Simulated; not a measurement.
# Mg4Pt2Si2, a composed functional: a self-consistent calculation at fixed positions

Program: an electronic-structure code (development build), plane waves with its own PAW datasets. The cell is strained, with displaced atoms. It was generated, and needn't be a real material.

## Input

Lengths are in Å, energies in eV and positions fractional. Keys for the starting density, mixing and convergence are left out.

```yaml
crystal:
  lattice:
    - [2.150068, 3.69284, 0.014418]
    - [-2.113892, 3.671953, 0.010574]
    - [0.007718, 0.028973, 8.713072]
  atoms:
    - { symbol: Mg, position: [0.312275, 0.277657, 0.567408] }
    - { symbol: Mg, position: [0.683767, 0.684728, 0.095003] }
    - { symbol: Mg, position: [0.376147, 0.30888, 0.906146] }
    - { symbol: Mg, position: [0.644239, 0.636133, 0.400466] }
    - { symbol: Pt, position: [0.348278, 0.353424, 0.218566] }
    - { symbol: Pt, position: [0.680167, 0.70598, 0.776601] }
    - { symbol: Si, position: [0.080711, 0.94831, 0.254557] }
    - { symbol: Si, position: [0.903776, 0.031902, 0.72177] }
kpoints:
  mp_grid: { grid: [5, 5, 2], shift: [0.0, 0.0, 0.5] }
magnetization:
  spin_polarized: false
scf:
  occupations: { method: fermi_dirac }
  lower_state_search: "off"
hamiltonian:
  pseudopotentials: { kind: paw }
  xc: { exchange: rpbe, correlation: pbe }
basis:
  ecutwfc: 420
```

## Result

- Free energy: -34059.8818 eV per cell, -4257.4852 eV per atom (its zero depends on the PAW datasets)
- Energy extrapolated to zero smearing: -34059.8409 eV per cell
- Valence electrons: 84
- k-points at the start of the run: 25
- Spin: not polarised

Electrons near each atom are the smooth valence density's integral over a sphere (radii in Å: Mg 1.40, Pt 1.40, Si 1.40). The spheres may overlap, only waves up to 11 Å⁻¹ are summed, and the values aren't ionic charges.

| Atom | Electrons |
|---|---|
| Mg 1 | 9.03 |
| Mg 2 | 9.28 |
| Mg 3 | 9.27 |
| Mg 4 | 9.14 |
| Pt 5 | 17.35 |
| Pt 6 | 17.35 |
| Si 7 | 3.75 |
| Si 8 | 3.93 |

Long-wave Fourier components of the smooth valence density, as the integral over the cell of the density times exp(-iG·r), in electrons:

| h k l | d, Å | Re | Im |
|---|---|---|---|
| 0 0 1 | 8.713 | 4.87 | -1.66 |
| 0 0 2 | 4.356 | -16.4 | 0.16 |
| 1 0 0 | 3.706 | -26.4 | 1.90 |
| 1 1 0 | 3.682 | -26.5 | 2.17 |
| 0 1 0 | 3.674 | -20.1 | 0.46 |
| 1 0 1 | 3.416 | -12.2 | 4.59 |
| 1 0 -1 | 3.404 | 5.86 | 0.62 |
| 1 1 1 | 3.400 | 3.01 | -1.90 |
| 0 1 1 | 3.388 | -7.93 | 8.66 |
| 1 1 -1 | 3.384 | -7.71 | 10.5 |
| 0 1 -1 | 3.383 | 4.09 | -4.41 |
| 0 0 3 | 2.904 | -13.2 | -0.31 |
| 1 0 2 | 2.829 | -3.43 | -6.51 |
| 1 1 2 | 2.822 | 6.24 | 1.34 |

This state isn't known to be the ground state.
